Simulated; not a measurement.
# K4S3O4, PBE: a self-consistent calculation at fixed positions

Program: an electronic-structure code (development build), plane waves with its own PAW datasets. The cell is a known structure type with other elements put in, at an estimated volume. It was generated, and needn't be a real material.

## Input

Lengths are in Å, energies in eV and positions fractional. Keys for the starting density, mixing and convergence are left out.

```yaml
crystal:
  lattice:
    - [-8.755856, 0.0, 0.0]
    - [0.0, -4.129338, 0.0]
    - [0.0, 2.064669, 6.639005]
  atoms:
    - { symbol: K, position: [0.0, 0.0, 0.0] }
    - { symbol: K, position: [0.5, 0.01861, 0.03722] }
    - { symbol: K, position: [0.76372, 0.6842, 0.3684] }
    - { symbol: K, position: [0.23628, 0.6842, 0.3684] }
    - { symbol: S, position: [0.645, 0.35658, 0.71316] }
    - { symbol: S, position: [0.355, 0.35658, 0.71316] }
    - { symbol: S, position: [0.0, 0.31145, 0.6229] }
    - { symbol: O, position: [0.7588, 0.0876, 0.1752] }
    - { symbol: O, position: [0.2412, 0.0876, 0.1752] }
    - { symbol: O, position: [0.0, 0.5856, 0.1712] }
    - { symbol: O, position: [0.5, 0.6174, 0.2348] }
kpoints:
  mp_grid: { grid: [2, 5, 3], shift: [0.0, 0.0, 0.0] }
magnetization:
  spin_polarized: false
scf:
  occupations: { method: gaussian, width: 0.1538 }
  lower_state_search: "off"
hamiltonian:
  pseudopotentials: { kind: paw }
  xc: pbe
basis:
  ecutwfc: 420
```

## Result

- Free energy: -11113.5772 eV per cell, -1010.3252 eV per atom (its zero depends on the PAW datasets)
- Energy extrapolated to zero smearing: -11113.3902 eV per cell
- Valence electrons: 78
- k-points at the start of the run: 16
- Spin: not polarised

Electrons near each atom are the smooth valence density's integral over a sphere (radii in Å: K 1.40, S 1.32, O 0.95). The spheres may overlap, only waves up to 11 Å⁻¹ are summed, and the values aren't ionic charges.

| Atom | Electrons |
|---|---|
| K 1 | 8.03 |
| K 2 | 8.00 |
| K 3 | 7.99 |
| K 4 | 7.99 |
| S 5 | 4.85 |
| S 6 | 4.85 |
| S 7 | 4.86 |
| O 8 | 5.33 |
| O 9 | 5.33 |
| O 10 | 5.33 |
| O 11 | 5.32 |

Long-wave Fourier components of the smooth valence density, as its integral over the cell times exp(-iG·r), in electrons:

| h k l | d, Å | Re | Im |
|---|---|---|---|
| 1 0 0 | 8.756 | 0.85 | 0.00 |
| 0 0 1 | 6.639 | 7.36 | -20.9 |
| 1 0 1 | 5.290 | -0.25 | -1.37 |
| 1 0 -1 | 5.290 | -0.25 | 1.37 |
| 2 0 0 | 4.378 | 2.37 | 0.00 |
| 0 1 0 | 3.943 | 2.15 | 2.43 |
| 0 1 -1 | 3.943 | 2.15 | -2.43 |
| 2 0 1 | 3.655 | 15.9 | 7.52 |
| 2 0 -1 | 3.655 | 15.9 | -7.52 |
| 1 1 0 | 3.595 | 0.75 | 0.63 |
| 1 1 -1 | 3.595 | 0.75 | -0.63 |
| 1 -1 0 | 3.595 | 0.75 | -0.63 |
| 1 -1 1 | 3.595 | 0.75 | 0.63 |
| 0 0 2 | 3.320 | -8.16 | -9.31 |

This state isn't known to be the ground state.
